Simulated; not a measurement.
# SrGaHSi, PBE: a self-consistent calculation at fixed positions

Program: an electronic-structure code (development build), plane waves with its own PAW datasets. The cell is strained, with displaced atoms. It was generated, and needn't be a real material.

## Input

Lengths are in Å, energies in eV and positions fractional. Keys for the starting density, mixing and convergence are left out.

```yaml
crystal:
  lattice:
    - [2.065741, 3.731267, 0.01726]
    - [-2.141283, 3.774881, 0.08176]
    - [-0.077042, 0.068287, 5.246369]
  atoms:
    - { symbol: Sr, position: [0.010578, 0.978152, 0.042616] }
    - { symbol: Ga, position: [0.610325, 0.673158, 0.557373] }
    - { symbol: H, position: [0.645219, 0.730054, 0.878184] }
    - { symbol: Si, position: [0.370969, 0.295623, 0.422381] }
kpoints:
  mp_grid: { grid: [5, 5, 4], shift: [0.5, 0.5, 0.5] }
magnetization:
  spin_polarized: false
scf:
  occupations: { method: fermi_dirac }
  lower_state_search: "off"
hamiltonian:
  pseudopotentials: { kind: paw }
  xc: pbe
basis:
  ecutwfc: 420
```

## Result

- Free energy: -7980.0209 eV per cell, -1995.0052 eV per atom (its zero depends on the PAW datasets)
- Energy extrapolated to zero smearing: -7980.0166 eV per cell
- Valence electrons: 28
- k-points at the start of the run: 50
- Spin: not polarised

Electrons near each atom are the smooth valence density's integral over a sphere (radii in Å: Sr 1.40, Ga 1.40, H 0.66, Si 1.40). The spheres may overlap, only waves up to 11 Å⁻¹ are summed, and the values aren't ionic charges.

| Atom | Electrons |
|---|---|
| Sr 1 | 8.03 |
| Ga 2 | 12.14 |
| H 3 | 0.67 |
| Si 4 | 3.24 |

Long-wave Fourier components of the smooth valence density, as its integral over the cell times exp(-iG·r), in electrons:

| h k l | d, Å | Re | Im |
|---|---|---|---|
| 0 0 1 | 5.243 | -5.27 | 1.34 |
| 1 1 0 | 3.752 | 2.11 | -8.42 |
| 0 1 0 | 3.700 | 0.32 | 8.74 |
| 1 0 0 | 3.638 | -3.75 | 5.36 |
| 1 1 1 | 3.089 | 10.7 | 5.49 |
| 0 1 1 | 3.080 | 4.99 | -8.12 |
| 1 1 -1 | 3.014 | 2.27 | 9.43 |
| 1 0 -1 | 3.007 | 14.2 | -1.02 |
| 1 0 1 | 2.970 | 8.29 | -8.23 |
| 0 1 -1 | 2.969 | 12.1 | -2.93 |
| 0 0 2 | 2.622 | 9.99 | -6.37 |
| 0 1 2 | 2.179 | 3.94 | 5.97 |
| 1 1 2 | 2.175 | -3.07 | -6.16 |
| 1 2 0 | 2.169 | 10.3 | 2.23 |

This state isn't known to be the ground state.
